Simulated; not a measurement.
# Ir8Si8Sm4, PBE: a self-consistent calculation at fixed positions

Program: an electronic-structure code (development build), plane waves with its own PAW datasets. The cell is a slab in vacuum. It was generated, and needn't be a real material.

## Input

Lengths are in Å, energies in eV and positions fractional. Keys for the starting density, mixing and convergence are left out.

```yaml
crystal:
  lattice:
    - [5.656836, 0.0, 0.0]
    - [0.13917, -5.810342, 0.0]
    - [0.0, 0.0, 17.771494]
  atoms:
    - { symbol: Ir, position: [0.497271, 0.63024, 0.067664] }
    - { symbol: Ir, position: [0.985889, 0.871568, 0.209218] }
    - { symbol: Ir, position: [0.468018, 0.124452, 0.352932] }
    - { symbol: Ir, position: [0.968456, 0.371446, 0.495037] }
    - { symbol: Ir, position: [0.989401, 0.626695, 0.070623] }
    - { symbol: Ir, position: [0.488358, 0.87302, 0.210656] }
    - { symbol: Ir, position: [0.97283, 0.118229, 0.355231] }
    - { symbol: Ir, position: [0.468674, 0.363005, 0.493189] }
    - { symbol: Si, position: [0.249709, 0.310353, 0.036285] }
    - { symbol: Si, position: [0.739537, 0.561563, 0.176367] }
    - { symbol: Si, position: [0.234427, 0.811771, 0.316016] }
    - { symbol: Si, position: [0.716925, 0.05784, 0.456706] }
    - { symbol: Si, position: [0.239052, 0.935265, 0.104935] }
    - { symbol: Si, position: [0.723801, 0.186718, 0.245749] }
    - { symbol: Si, position: [0.228103, 0.43774, 0.388901] }
    - { symbol: Si, position: [0.709922, 0.688842, 0.528604] }
    - { symbol: Sm, position: [0.743608, 0.123132, 0.06997] }
    - { symbol: Sm, position: [0.23107, 0.368127, 0.20974] }
    - { symbol: Sm, position: [0.719703, 0.607455, 0.353698] }
    - { symbol: Sm, position: [0.216435, 0.873967, 0.493426] }
kpoints:
  mp_grid: { grid: [3, 3, 1], shift: [0.5, 0.5, 0.0] }
magnetization:
  spin_polarized: false
scf:
  occupations: { method: fermi_dirac }
  lower_state_search: "off"
hamiltonian:
  pseudopotentials: { kind: paw }
  xc: pbe
basis:
  ecutwfc: 420
```

## Result

- Free energy: -133541.9016 eV per cell, -6677.0951 eV per atom (its zero depends on the PAW datasets)
- Energy extrapolated to zero smearing: -133540.2693 eV per cell
- Valence electrons: 232
- k-points at the start of the run: 5
- Spin: not polarised

Electrons near each atom are the smooth valence density's integral over a sphere (radii in Å: Ir 1.40, Si 1.40, Sm 1.40). The spheres may overlap, only waves up to 11 Å⁻¹ are summed, and the values aren't ionic charges.

| Atom | Electrons |
|---|---|
| Ir 1 | 16.07 |
| Ir 2 | 16.31 |
| Ir 3 | 16.36 |
| Ir 4 | 16.04 |
| Ir 5 | 16.09 |
| Ir 6 | 16.33 |
| Ir 7 | 16.28 |
| Ir 8 | 16.13 |
| Si 9 | 3.48 |
| Si 10 | 4.10 |
| Si 11 | 4.08 |
| Si 12 | 4.15 |
| Si 13 | 4.09 |
| Si 14 | 4.02 |
| Si 15 | 4.08 |
| Si 16 | 3.46 |
| Sm 17 | 13.69 |
| Sm 18 | 13.74 |
| Sm 19 | 13.74 |
| Sm 20 | 13.69 |

Long-wave Fourier components of the smooth valence density, as its integral over the cell times exp(-iG·r), in electrons:

| h k l | d, Å | Re | Im |
|---|---|---|---|
| 0 0 1 | 17.771 | -25.5 | -126 |
| 0 0 2 | 8.886 | 26.3 | -10.9 |
| 0 0 3 | 5.924 | -23.5 | -34.6 |
| 0 1 0 | 5.810 | 0.81 | -0.90 |
| 1 0 0 | 5.655 | 0.21 | 0.51 |
| 0 1 1 | 5.523 | 2.16 | 14.9 |
| 0 1 -1 | 5.523 | -8.65 | 44.9 |
| 1 0 1 | 5.389 | 0.95 | 9.12 |
| 1 0 -1 | 5.389 | -2.20 | 7.85 |
| 0 1 2 | 4.863 | -2.19 | 0.80 |
| 0 1 -2 | 4.863 | -54.9 | -23.0 |
| 1 0 2 | 4.771 | -2.33 | -0.02 |
| 1 0 -2 | 4.771 | 4.52 | 5.01 |
| 0 0 4 | 4.443 | 19.7 | -19.9 |

This state isn't known to be the ground state.
